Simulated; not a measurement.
# Os2Cr6, a composed functional: a self-consistent calculation at fixed positions

Program: an electronic-structure code (development build), plane waves with its own PAW datasets. The cell is a known structure type with other elements put in, then strained and with its atoms displaced. It was generated, and needn't be a real material.

## Input

Lengths are in Å, energies in eV and positions fractional. Keys for the starting density, mixing and convergence are left out.

```yaml
crystal:
  lattice:
    - [4.767405, 0.028288, 0.007999]
    - [0.028288, 4.764443, 0.042909]
    - [0.007999, 0.042909, 4.974025]
  atoms:
    - { symbol: Os, position: [0.022978, 0.018556, 0.989863] }
    - { symbol: Os, position: [0.518151, 0.503959, 0.459343] }
    - { symbol: Cr, position: [0.245729, 0.017529, 0.512116] }
    - { symbol: Cr, position: [0.502798, 0.753987, 0.983414] }
    - { symbol: Cr, position: [0.749779, 0.013766, 0.471742] }
    - { symbol: Cr, position: [0.49939, 0.256223, 0.982908] }
    - { symbol: Cr, position: [0.007783, 0.517701, 0.745415] }
    - { symbol: Cr, position: [0.988525, 0.499668, 0.228236] }
kpoints:
  mp_grid: { grid: [3, 3, 2], shift: [0, 0, 0] }
magnetization:
  spin_polarized: false
scf:
  occupations: { method: cold, width: 0.1969 }
hamiltonian:
  pseudopotentials: { kind: paw }
  xc:
    exchange: pbe
    correlation: pbe
    exx: { coeff: 0.205, omega: 0.245 }
basis:
  ecutwfc: 420
```

## Result

The hybrid ran on the mesh above. Its free energy and density were then corrected to a 4×4×4 mesh, by adding the change that a PBE run showed between the two meshes.

- Free energy: -43024.4593 eV per cell, -5378.0574 eV per atom (its zero depends on the PAW datasets)
- Valence electrons: 116
- k-points at the start of the run: 10
- Spin: not polarised

Electrons near each atom are the smooth valence density's integral over a sphere (radii in Å: Os 1.40, Cr 1.40). The spheres may overlap, only waves up to 11 Å⁻¹ are summed, and the values aren't ionic charges.

| Atom | Electrons |
|---|---|
| Os 1 | 14.92 |
| Os 2 | 14.89 |
| Cr 3 | 13.56 |
| Cr 4 | 13.57 |
| Cr 5 | 13.56 |
| Cr 6 | 13.61 |
| Cr 7 | 13.49 |
| Cr 8 | 13.60 |

Long-wave Fourier components of the smooth valence density, as its integral over the cell times exp(-iG·r), in electrons:

| h k l | d, Å | Re | Im |
|---|---|---|---|
| 0 0 1 | 4.973 | 1.77 | -1.00 |
| 1 0 0 | 4.767 | 0.23 | 0.05 |
| 0 1 0 | 4.764 | -0.32 | -2.17 |
| 0 1 1 | 3.471 | -2.23 | 2.73 |
| 1 0 1 | 3.447 | 4.83 | -1.03 |
| 1 0 -1 | 3.436 | -3.59 | -3.47 |
| 0 1 -1 | 3.410 | -0.21 | -1.65 |
| 1 1 0 | 3.390 | -0.26 | -3.19 |
| 1 -1 0 | 3.350 | 0.86 | -2.45 |
| 1 1 1 | 2.820 | -1.02 | -2.84 |
| 1 -1 -1 | 2.792 | -2.82 | 1.90 |
| 1 1 -1 | 2.782 | -0.97 | 0.72 |
| 1 -1 1 | 2.765 | 1.20 | -0.86 |
| 0 0 2 | 2.487 | 29.1 | 6.81 |

This state isn't known to be the ground state.
